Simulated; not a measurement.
# Fe2C2O6, PBE +U: a self-consistent calculation at fixed positions

Program: an electronic-structure code (development build), plane waves with its own PAW datasets. The cell matches entry 9015075 of the Crystallography Open Database, at 0.966 times its volume per atom.

## Input

Lengths are in Å, energies in eV and positions fractional. Keys for the starting density, mixing and convergence are left out.

```yaml
crystal:
  lattice:
    - [2.2480568, 1.29791174, 4.5771781]
    - [-2.2480568, 1.29791174, 4.5771781]
    - [0.0, -2.59583337, 4.5771781]
  atoms:
    - { symbol: Fe, position: [0.0, 0.0, 0.0], spin: 4.0 }
    - { symbol: Fe, position: [0.5, 0.5, 0.5], spin: -4.0 }
    - { symbol: C, position: [0.25, 0.25, 0.25], spin: 0.0 }
    - { symbol: C, position: [0.75, 0.75, 0.75], spin: 0.0 }
    - { symbol: O, position: [0.5287, 0.9713, 0.25], spin: 0.0 }
    - { symbol: O, position: [0.25, 0.5287, 0.9713], spin: 0.0 }
    - { symbol: O, position: [0.9713, 0.25, 0.5287], spin: 0.0 }
    - { symbol: O, position: [0.4713, 0.0287, 0.75], spin: 0.0 }
    - { symbol: O, position: [0.75, 0.4713, 0.0287], spin: 0.0 }
    - { symbol: O, position: [0.0287, 0.75, 0.4713], spin: 0.0 }
kpoints:
  mp_grid: { grid: [5, 5, 5], shift: [0.0, 0.0, 0.0] }
magnetization:
  spin_polarized: true
scf:
  occupations: { method: fermi_dirac }
hamiltonian:
  pseudopotentials: { kind: paw }
  xc: pbe
  hubbard:
    projectors: all-electron-ortho-atomic
    sites: [{ species: Fe, l: d, u_eff: 1.1 }]
basis:
  ecutwfc: 420
```

## Result

- Free energy: -12861.8711 eV per cell, -1286.1871 eV per atom (its zero depends on the PAW datasets)
- Energy extrapolated to zero smearing: -12861.8661 eV per cell
- Valence electrons: 76
- k-points at the start of the run: 63 (the crystal's symmetry wasn't imposed)
- Spin: collinear
- Total spin moment of the cell: about 0.0 μB

Electrons near each atom are the smooth valence density's integral over a sphere (radii in Å: Fe 1.40, C 1.06, O 0.95). The spheres may overlap, only waves up to 11 Å⁻¹ are summed, and the values aren't ionic charges. The spin moments are the program's own, from other spheres that don't overlap.

| Atom | Electrons | Spin moment, μB |
|---|---|---|
| Fe 1 | 16.14 | 3.22 |
| Fe 2 | 16.14 | -3.22 |
| C 3 | 6.41 | 0.00 |
| C 4 | 6.41 | 0.00 |
| O 5 | 6.11 | 0.00 |
| O 6 | 6.11 | 0.00 |
| O 7 | 6.11 | 0.00 |
| O 8 | 6.11 | 0.00 |
| O 9 | 6.11 | 0.00 |
| O 10 | 6.11 | 0.00 |

Long-wave Fourier components of the smooth valence density, as its integral over the cell times exp(-iG·r), in electrons:

| h k l | d, Å | Re | Im |
|---|---|---|---|
| 0 1 0 | 3.746 | 0.03 | 0.00 |
| 0 0 1 | 3.746 | -0.03 | 0.00 |
| 1 0 1 | 3.387 | 13.5 | 0.00 |
| 0 1 1 | 3.387 | 13.4 | 0.00 |
| 1 1 0 | 3.387 | 13.5 | 0.00 |
| 1 1 2 | 2.575 | 29.2 | 0.00 |
| 2 1 1 | 2.575 | 29.3 | 0.00 |
| 1 2 1 | 2.575 | 29.2 | 0.00 |
| 2 2 2 | 2.289 | -5.28 | 0.00 |
| 1 -1 0 | 2.248 | 12.3 | 0.00 |
| 0 1 -1 | 2.248 | 12.4 | 0.00 |
| 1 0 -1 | 2.248 | 12.3 | 0.00 |
| 2 1 2 | 2.244 | -0.18 | 0.00 |
| 2 2 1 | 2.244 | 0.18 | 0.00 |

This state isn't known to be the ground state.
